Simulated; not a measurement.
# Ge3Au3Mn3, PBE: a self-consistent calculation at fixed positions

Program: an electronic-structure code (development build), plane waves with its own PAW datasets. The cell is a known structure type with other elements put in, then strained and with its atoms displaced. It was generated, and needn't be a real material.

## Input

Lengths are in Å, energies in eV and positions fractional. Keys for the starting density, mixing and convergence are left out.

```yaml
crystal:
  lattice:
    - [3.541931, 6.030366, 0.191968]
    - [-3.473847, 5.991057, -0.066159]
    - [0.139075, 0.039135, 3.688773]
  atoms:
    - { symbol: Ge, position: [0.332504, 0.328716, 0.043917] }
    - { symbol: Ge, position: [0.667291, 0.652241, 0.963562] }
    - { symbol: Ge, position: [0.019662, 0.025777, 0.48323] }
    - { symbol: Au, position: [0.249066, 0.743393, 0.953668] }
    - { symbol: Au, position: [0.7458, 0.009428, 0.016994] }
    - { symbol: Au, position: [0.016086, 0.264542, 0.986359] }
    - { symbol: Mn, position: [0.585469, 0.413472, 0.509148] }
    - { symbol: Mn, position: [0.415833, 0.98875, 0.48695] }
    - { symbol: Mn, position: [0.992444, 0.618336, 0.473194] }
kpoints:
  mp_grid: { grid: [3, 3, 5], shift: [0.0, 0.5, 0.0] }
magnetization:
  spin_polarized: false
scf:
  occupations: { method: fermi_dirac }
  lower_state_search: "off"
hamiltonian:
  pseudopotentials: { kind: paw }
  xc: pbe
basis:
  ecutwfc: 420
```

## Result

- Free energy: -64024.0704 eV per cell, -7113.7856 eV per atom (its zero depends on the PAW datasets)
- Energy extrapolated to zero smearing: -64023.7844 eV per cell
- Valence electrons: 144
- k-points at the start of the run: 23
- Spin: not polarised

Electrons near each atom are the smooth valence density's integral over a sphere (radii in Å: Ge 1.40, Au 1.40, Mn 1.40). The spheres may overlap, only waves up to 11 Å⁻¹ are summed, and the values aren't ionic charges.

| Atom | Electrons |
|---|---|
| Ge 1 | 13.00 |
| Ge 2 | 12.94 |
| Ge 3 | 13.26 |
| Au 4 | 17.97 |
| Au 5 | 17.86 |
| Au 6 | 18.05 |
| Mn 7 | 14.10 |
| Mn 8 | 14.12 |
| Mn 9 | 14.07 |

Long-wave Fourier components of the smooth valence density, as its integral over the cell times exp(-iG·r), in electrons:

| h k l | d, Å | Re | Im |
|---|---|---|---|
| 1 0 0 | 6.076 | 6.44 | -2.50 |
| 0 1 0 | 6.023 | 5.58 | -0.59 |
| 1 1 0 | 6.010 | 6.06 | -2.00 |
| 0 0 1 | 3.681 | 15.6 | -0.23 |
| 1 -1 0 | 3.500 | 4.33 | 2.92 |
| 2 1 0 | 3.492 | 0.18 | -5.76 |
| 1 2 0 | 3.462 | 0.50 | 3.70 |
| 1 0 1 | 3.258 | 0.33 | -1.37 |
| 0 1 -1 | 3.218 | 2.40 | 0.26 |
| 1 1 1 | 3.168 | 4.27 | 7.59 |
| 1 1 -1 | 3.111 | -9.46 | -3.37 |
| 0 1 1 | 3.068 | -8.31 | -5.00 |
| 1 0 -1 | 3.049 | 0.53 | 1.25 |
| 2 0 0 | 3.038 | 7.97 | -4.64 |

This state isn't known to be the ground state.
